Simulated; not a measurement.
# Sb2Ho10Ni4, PBE: a self-consistent calculation at fixed positions

Program: an electronic-structure code (development build), plane waves with its own PAW datasets. The cell is disordered. It was generated, and needn't be a real material.

## Input

Lengths are in Å, energies in eV and positions fractional. Keys for the starting density, mixing and convergence are left out.

```yaml
crystal:
  lattice:
    - [7.660404, -0.644983, 0.293401]
    - [-0.752883, 6.00681, -0.248599]
    - [-0.266346, 0.193216, 8.853114]
  atoms:
    - { symbol: Sb, position: [0.015791, 0.226013, 0.060047] }
    - { symbol: Sb, position: [0.080117, 0.778165, 0.107461] }
    - { symbol: Ho, position: [0.741898, 0.838083, 0.988775] }
    - { symbol: Ho, position: [0.762921, 0.441515, 0.210925] }
    - { symbol: Ho, position: [0.417712, 0.541391, 0.802709] }
    - { symbol: Ho, position: [0.506708, 0.73589, 0.470239] }
    - { symbol: Ho, position: [0.1366, 0.785895, 0.609075] }
    - { symbol: Ho, position: [0.89346, 0.93389, 0.352813] }
    - { symbol: Ho, position: [0.219061, 0.34556, 0.330648] }
    - { symbol: Ho, position: [0.426485, 0.07175, 0.104609] }
    - { symbol: Ni, position: [0.190103, 0.072376, 0.863363] }
    - { symbol: Ni, position: [0.783984, 0.555293, 0.583006] }
    - { symbol: Ni, position: [0.6592, 0.195027, 0.467641] }
    - { symbol: Ni, position: [0.063789, 0.542619, 0.876784] }
    - { symbol: Ho, position: [0.531304, 0.071836, 0.754271] }
    - { symbol: Ho, position: [0.944029, 0.199401, 0.666989] }
kpoints:
  mp_grid: { grid: [3, 3, 2], shift: [0.0, 0.0, 0.0] }
magnetization:
  spin_polarized: false
scf:
  occupations: { method: fermi_dirac }
  lower_state_search: "off"
hamiltonian:
  pseudopotentials: { kind: paw }
  xc: pbe
basis:
  ecutwfc: 420
```

## Result

- Free energy: -149496.4693 eV per cell, -9343.5293 eV per atom (its zero depends on the PAW datasets)
- Energy extrapolated to zero smearing: -149493.2415 eV per cell
- Valence electrons: 312
- k-points at the start of the run: 10
- Spin: not polarised

Electrons near each atom are the smooth valence density's integral over a sphere (radii in Å: Sb 1.40, Ho 1.40, Ni 1.38). The spheres may overlap, only waves up to 11 Å⁻¹ are summed, and the values aren't ionic charges.

| Atom | Electrons |
|---|---|
| Sb 1 | 13.45 |
| Sb 2 | 13.39 |
| Ho 3 | 19.12 |
| Ho 4 | 19.09 |
| Ho 5 | 19.01 |
| Ho 6 | 19.09 |
| Ho 7 | 19.06 |
| Ho 8 | 19.17 |
| Ho 9 | 19.02 |
| Ho 10 | 19.06 |
| Ni 11 | 17.66 |
| Ni 12 | 17.42 |
| Ni 13 | 17.56 |
| Ni 14 | 17.65 |
| Ho 15 | 19.12 |
| Ho 16 | 19.04 |

Long-wave Fourier components of the smooth valence density, as its integral over the cell times exp(-iG·r), in electrons:

| h k l | d, Å | Re | Im |
|---|---|---|---|
| 0 0 1 | 8.858 | -3.36 | 18.1 |
| 1 0 0 | 7.524 | 19.9 | 10.8 |
| 0 1 0 | 5.925 | 15.6 | -4.21 |
| 1 0 1 | 5.744 | 31.7 | -32.4 |
| 1 0 -1 | 5.726 | -8.06 | -20.6 |
| 1 -1 0 | 5.213 | -6.45 | -2.27 |
| 0 1 -1 | 4.959 | 21.9 | -3.29 |
| 0 1 1 | 4.892 | 4.02 | -4.61 |
| 1 -1 1 | 4.522 | -1.38 | -28.0 |
| 1 -1 -1 | 4.463 | 15.5 | 7.67 |
| 0 0 2 | 4.429 | 4.46 | -0.25 |
| 1 1 0 | 4.245 | -10.0 | -3.73 |
| 1 1 -1 | 3.841 | -45.7 | -7.90 |
| 1 0 2 | 3.822 | 20.1 | 9.85 |

This state isn't known to be the ground state.
